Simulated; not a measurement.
# B2Ir3Er, r2SCAN: a self-consistent calculation at fixed positions

Program: an electronic-structure code (development build), plane waves with its own PAW datasets. The cell matches entry 1510668 of the Crystallography Open Database, at 1.007 times its volume per atom.

## Input

Lengths are in Å, energies in eV and positions fractional. Keys for the starting density, mixing and convergence are left out.

```yaml
crystal:
  lattice:
    - [5.421621, 0.0, 0.0]
    - [2.71081, -4.700442, 0.0]
    - [0.065092, 0.0, -3.107554]
  atoms:
    - { symbol: B, position: [0.333, 0.334, 0.0] }
    - { symbol: B, position: [0.667, 0.666, 0.0] }
    - { symbol: Ir, position: [0.5, 0.5, 0.5] }
    - { symbol: Ir, position: [0.0, 0.5, 0.5] }
    - { symbol: Ir, position: [0.5, 0.0, 0.5] }
    - { symbol: Er, position: [0.0, 0.0, 0.0] }
kpoints:
  mp_grid: { grid: [4, 4, 6], shift: [0.0, 0.0, 0.0] }
magnetization:
  spin_polarized: false
scf:
  occupations: { method: fermi_dirac }
  lower_state_search: standard
hamiltonian:
  pseudopotentials: { kind: paw }
  xc: r2scan
basis:
  ecutwfc: 500
```

## Result

- Free energy: -48260.1019 eV per cell, -8043.3503 eV per atom (its zero depends on the PAW datasets)
- Energy extrapolated to zero smearing: -48259.8884 eV per cell
- Valence electrons: 79
- k-points at the start of the run: 34
- Spin: not polarised

Electrons near each atom are the smooth valence density's integral over a sphere (radii in Å: B 1.15, Ir 1.40, Er 1.40). The spheres may overlap, only waves up to 11 Å⁻¹ are summed, and the values aren't ionic charges.

| Atom | Electrons |
|---|---|
| B 1 | 3.20 |
| B 2 | 3.20 |
| Ir 3 | 16.41 |
| Ir 4 | 16.41 |
| Ir 5 | 16.40 |
| Er 6 | 20.04 |

Long-wave Fourier components of the smooth valence density, as its integral over the cell times exp(-iG·r), in electrons:

| h k l | d, Å | Re | Im |
|---|---|---|---|
| 0 1 0 | 4.700 | 2.41 | 0.00 |
| 1 0 0 | 4.696 | 2.44 | 0.00 |
| 1 1 0 | 4.696 | 2.44 | 0.00 |
| 0 0 1 | 3.108 | -13.2 | 0.00 |
| 1 2 0 | 2.713 | 6.62 | 0.00 |
| 1 -1 0 | 2.713 | 6.62 | 0.00 |
| 2 1 0 | 2.710 | 6.61 | 0.00 |
| 1 0 1 | 2.613 | 20.7 | 0.00 |
| 1 1 1 | 2.613 | 20.7 | 0.00 |
| 0 1 1 | 2.592 | 20.5 | 0.00 |
| 0 1 -1 | 2.592 | 20.5 | 0.00 |
| 1 0 -1 | 2.570 | 20.3 | 0.00 |
| 1 1 -1 | 2.570 | 20.3 | 0.00 |
| 0 2 0 | 2.350 | 33.4 | 0.00 |

This state isn't known to be the ground state.
